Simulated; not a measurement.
# YbCo2Ge2, PBE: a self-consistent calculation at fixed positions

Program: an electronic-structure code (development build), plane waves with its own PAW datasets. The cell is a known structure type with other elements put in, then strained and with its atoms displaced. It was generated, and needn't be a real material.

## Input

Lengths are in Å, energies in eV and positions fractional. Keys for the starting density, mixing and convergence are left out.

```yaml
crystal:
  lattice:
    - [0.110669, 3.994139, 0.121993]
    - [4.066513, 0.110669, -0.042105]
    - [2.137784, 1.909875, -4.525526]
  atoms:
    - { symbol: Yb, position: [0.991973, 0.994641, 0.006879] }
    - { symbol: Co, position: [0.733211, 0.220809, 0.518305] }
    - { symbol: Co, position: [0.250276, 0.729832, 0.51108] }
    - { symbol: Ge, position: [0.367905, 0.369635, 0.254706] }
    - { symbol: Ge, position: [0.613312, 0.630083, 0.758817] }
kpoints:
  mp_grid: { grid: [5, 5, 4], shift: [0.5, 0.5, 0.5] }
magnetization:
  spin_polarized: false
scf:
  occupations: { method: fermi_dirac }
  lower_state_search: "off"
hamiltonian:
  pseudopotentials: { kind: paw }
  xc: pbe
basis:
  ecutwfc: 420
```

## Result

- Free energy: -32639.0221 eV per cell, -6527.8044 eV per atom (its zero depends on the PAW datasets)
- Energy extrapolated to zero smearing: -32638.9116 eV per cell
- Valence electrons: 86
- k-points at the start of the run: 50
- Spin: not polarised

Electrons near each atom are the smooth valence density's integral over a sphere (radii in Å: Yb 1.40, Co 1.39, Ge 1.40). The spheres may overlap, only waves up to 11 Å⁻¹ are summed, and the values aren't ionic charges.

| Atom | Electrons |
|---|---|
| Yb 1 | 22.16 |
| Co 2 | 17.05 |
| Co 3 | 17.01 |
| Ge 4 | 13.53 |
| Ge 5 | 13.67 |

Long-wave Fourier components of the smooth valence density, as its integral over the cell times exp(-iG·r), in electrons:

| h k l | d, Å | Re | Im |
|---|---|---|---|
| 0 0 1 | 4.558 | -9.33 | 1.86 |
| 0 1 1 | 3.743 | 2.27 | 0.48 |
| 1 0 0 | 3.737 | 1.38 | -0.07 |
| 0 1 0 | 3.677 | 4.36 | 0.72 |
| 1 0 1 | 3.569 | 3.91 | -0.15 |
| 1 1 1 | 2.927 | 10.5 | -1.88 |
| 1 -1 0 | 2.768 | 9.92 | 3.85 |
| 1 1 0 | 2.496 | 36.2 | 5.86 |
| 1 0 -1 | 2.493 | 27.9 | 2.81 |
| 0 1 2 | 2.461 | 25.2 | -1.71 |
| 1 1 2 | 2.431 | 37.2 | 0.46 |
| 1 -1 -1 | 2.431 | 37.4 | 0.69 |
| 0 1 -1 | 2.406 | 25.0 | 1.32 |
| 1 0 2 | 2.346 | 25.1 | -0.77 |

This state isn't known to be the ground state.
